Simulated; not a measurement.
# Au4Pb2P4, LDA: a self-consistent calculation at fixed positions

Program: an electronic-structure code (development build), plane waves with its own PAW datasets. The cell is strained, with displaced atoms. It was generated, and needn't be a real material.

## Input

Lengths are in Å, energies in eV and positions fractional. Keys for the starting density, mixing and convergence are left out.

```yaml
crystal:
  lattice:
    - [3.331663, 0.010542, 0.008135]
    - [1.647312, -5.703659, 0.107649]
    - [-0.028197, 0.204375, -10.973416]
  atoms:
    - { symbol: Au, position: [0.213026, 0.540511, 0.758068] }
    - { symbol: Au, position: [0.720959, 0.446957, 0.249432] }
    - { symbol: Au, position: [0.953201, 0.019159, 0.995864] }
    - { symbol: Au, position: [0.003951, 0.00862, 0.496758] }
    - { symbol: Pb, position: [0.459881, 0.063545, 0.752134] }
    - { symbol: Pb, position: [0.547163, 0.955188, 0.248991] }
    - { symbol: P, position: [0.219328, 0.594233, 0.949367] }
    - { symbol: P, position: [0.805673, 0.394017, 0.45849] }
    - { symbol: P, position: [0.781789, 0.402195, 0.04485] }
    - { symbol: P, position: [0.235286, 0.589224, 0.541705] }
kpoints:
  mp_grid: { grid: [6, 3, 2], shift: [0.0, 0.5, 0.5] }
magnetization:
  spin_polarized: false
scf:
  occupations: { method: cold, width: 0.0869 }
  lower_state_search: "off"
hamiltonian:
  pseudopotentials: { kind: paw }
  xc: lda
total_charge: -1
basis:
  ecutwfc: 420
```

## Result

- Free energy: -77556.5826 eV per cell, -7755.6583 eV per atom (its zero depends on the PAW datasets)
- Energy extrapolated to zero smearing: -77556.5832 eV per cell
- Valence electrons: 125
- k-points at the start of the run: 18
- Spin: not polarised

Electrons near each atom are the smooth valence density's integral over a sphere (radii in Å: Au 1.40, Pb 1.40, P 1.39). The spheres may overlap, only waves up to 11 Å⁻¹ are summed, and the values aren't ionic charges.

| Atom | Electrons |
|---|---|
| Au 1 | 18.22 |
| Au 2 | 18.11 |
| Au 3 | 18.03 |
| Au 4 | 18.01 |
| Pb 5 | 12.06 |
| Pb 6 | 12.03 |
| P 7 | 5.24 |
| P 8 | 5.21 |
| P 9 | 5.20 |
| P 10 | 4.97 |

Long-wave Fourier components of the smooth valence density, as its integral over the cell times exp(-iG·r), in electrons:

| h k l | d, Å | Re | Im |
|---|---|---|---|
| 0 0 1 | 10.968 | 1.16 | 0.24 |
| 0 1 0 | 5.706 | 10.7 | -5.76 |
| 0 0 2 | 5.484 | -10.3 | 3.41 |
| 0 1 -1 | 5.140 | 3.32 | 0.14 |
| 0 1 1 | 4.987 | -4.72 | -1.52 |
| 0 1 -2 | 4.029 | 30.6 | -0.72 |
| 0 1 2 | 3.883 | 29.6 | -0.61 |
| 0 0 3 | 3.656 | -3.18 | 0.57 |
| 1 0 0 | 3.204 | 11.1 | 3.63 |
| 1 1 0 | 3.192 | 18.0 | 3.91 |
| 0 1 -3 | 3.131 | 2.95 | -1.55 |
| 1 0 1 | 3.080 | 28.8 | 8.06 |
| 1 1 -1 | 3.078 | 25.0 | 9.09 |
| 1 0 -1 | 3.071 | -29.9 | -1.44 |

This state isn't known to be the ground state.
